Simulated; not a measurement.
# Ni8Dy2Li2, PBE +U: a self-consistent calculation at fixed positions

Program: an electronic-structure code (development build), plane waves with its own PAW datasets. The cell is a known structure type with other elements put in, at an estimated volume. It was generated, and needn't be a real material.

## Input

Lengths are in Å, energies in eV and positions fractional. Keys for the starting density, mixing and convergence are left out.

```yaml
crystal:
  lattice:
    - [1.97813427, 3.42623118, 0.0]
    - [-1.97813529, 3.42623118, 6.29769842]
    - [3.95626956, 0.0, 6.29769842]
  atoms:
    - { symbol: Ni, position: [0.388755, 0.944545, 0.277945], spin: 2.0 }
    - { symbol: Ni, position: [0.888755, 0.444545, 0.777945], spin: -2.0 }
    - { symbol: Ni, position: [0.111195, 0.222105, 0.555405], spin: 2.0 }
    - { symbol: Ni, position: [0.611195, 0.722105, 0.055405], spin: -2.0 }
    - { symbol: Ni, position: [0.345805, 0.320895, 0.987495], spin: 2.0 }
    - { symbol: Ni, position: [0.845805, 0.820895, 0.487495], spin: -2.0 }
    - { symbol: Ni, position: [0.154245, 0.512455, 0.179155], spin: 2.0 }
    - { symbol: Ni, position: [0.654245, 0.012455, 0.679155], spin: -2.0 }
    - { symbol: Dy, position: [0.0, 0.0, 0.0], spin: 5.0 }
    - { symbol: Dy, position: [0.5, 0.5, 0.5], spin: -5.0 }
    - { symbol: Li, position: [0.25, 0.75, 0.75] }
    - { symbol: Li, position: [0.75, 0.25, 0.25] }
kpoints:
  mp_grid: { grid: [5, 3, 3], shift: [0.0, 0.0, 0.0] }
magnetization:
  spin_polarized: true
scf:
  occupations: { method: fermi_dirac, width: 0.0433 }
hamiltonian:
  pseudopotentials: { kind: paw }
  xc: pbe
  hubbard:
    projectors: all-electron-ortho-atomic
    sites:
      - { species: Dy, l: f, u_eff: 6.62 }
      - { species: Ni, l: d, u_eff: 4.32 }
basis:
  ecutwfc: 420
```

## Result

- Free energy: -68321.4115 eV per cell, -5693.4510 eV per atom (its zero depends on the PAW datasets)
- Energy extrapolated to zero smearing: -68321.3987 eV per cell
- Valence electrons: 190
- k-points at the start of the run: 23
- Spin: collinear
- Total spin moment of the cell: about -0.1 μB

Electrons near each atom are the smooth valence density's integral over a sphere (radii in Å: Ni 1.38, Dy 1.40, Li 1.40). The spheres may overlap, only waves up to 11 Å⁻¹ are summed, and the values aren't ionic charges. The spin moments are the program's own, from other spheres that don't overlap.

| Atom | Electrons | Spin moment, μB |
|---|---|---|
| Ni 1 | 17.88 | -0.06 |
| Ni 2 | 17.88 | 0.06 |
| Ni 3 | 17.87 | -0.08 |
| Ni 4 | 17.88 | 0.07 |
| Ni 5 | 17.61 | 0.93 |
| Ni 6 | 17.62 | -0.93 |
| Ni 7 | 17.65 | 0.85 |
| Ni 8 | 17.65 | -0.85 |
| Dy 9 | 17.93 | 5.04 |
| Dy 10 | 17.94 | -5.04 |
| Li 11 | 2.97 | 0.00 |
| Li 12 | 2.98 | -0.01 |

Long-wave Fourier components of the smooth valence density, as its integral over the cell times exp(-iG·r), in electrons:

| h k l | d, Å | Re | Im |
|---|---|---|---|
| 0 1 1 | 6.298 | 17.4 | 0.03 |
| 1 0 0 | 3.775 | 0.01 | -0.02 |
| 1 1 1 | 3.775 | 0.01 | 0.02 |
| 1 1 0 | 3.426 | -26.5 | -0.41 |
| 0 1 -1 | 3.426 | -26.6 | 0.34 |
| 1 0 1 | 3.426 | -26.6 | 0.40 |
| 0 2 2 | 3.149 | -64.2 | 0.03 |
| 1 0 -1 | 3.010 | 26.3 | -25.1 |
| 1 2 1 | 3.010 | 26.2 | -25.2 |
| 0 0 2 | 3.010 | 26.3 | -25.1 |
| 0 2 0 | 3.010 | 26.3 | 25.1 |
| 1 1 2 | 3.010 | 26.3 | 25.1 |
| 1 -1 0 | 3.010 | 26.2 | 25.2 |
| 1 2 2 | 2.879 | -0.03 | 0.01 |

This state isn't known to be the ground state. An open f shell has many self-consistent states, and a run often ends in a higher one.
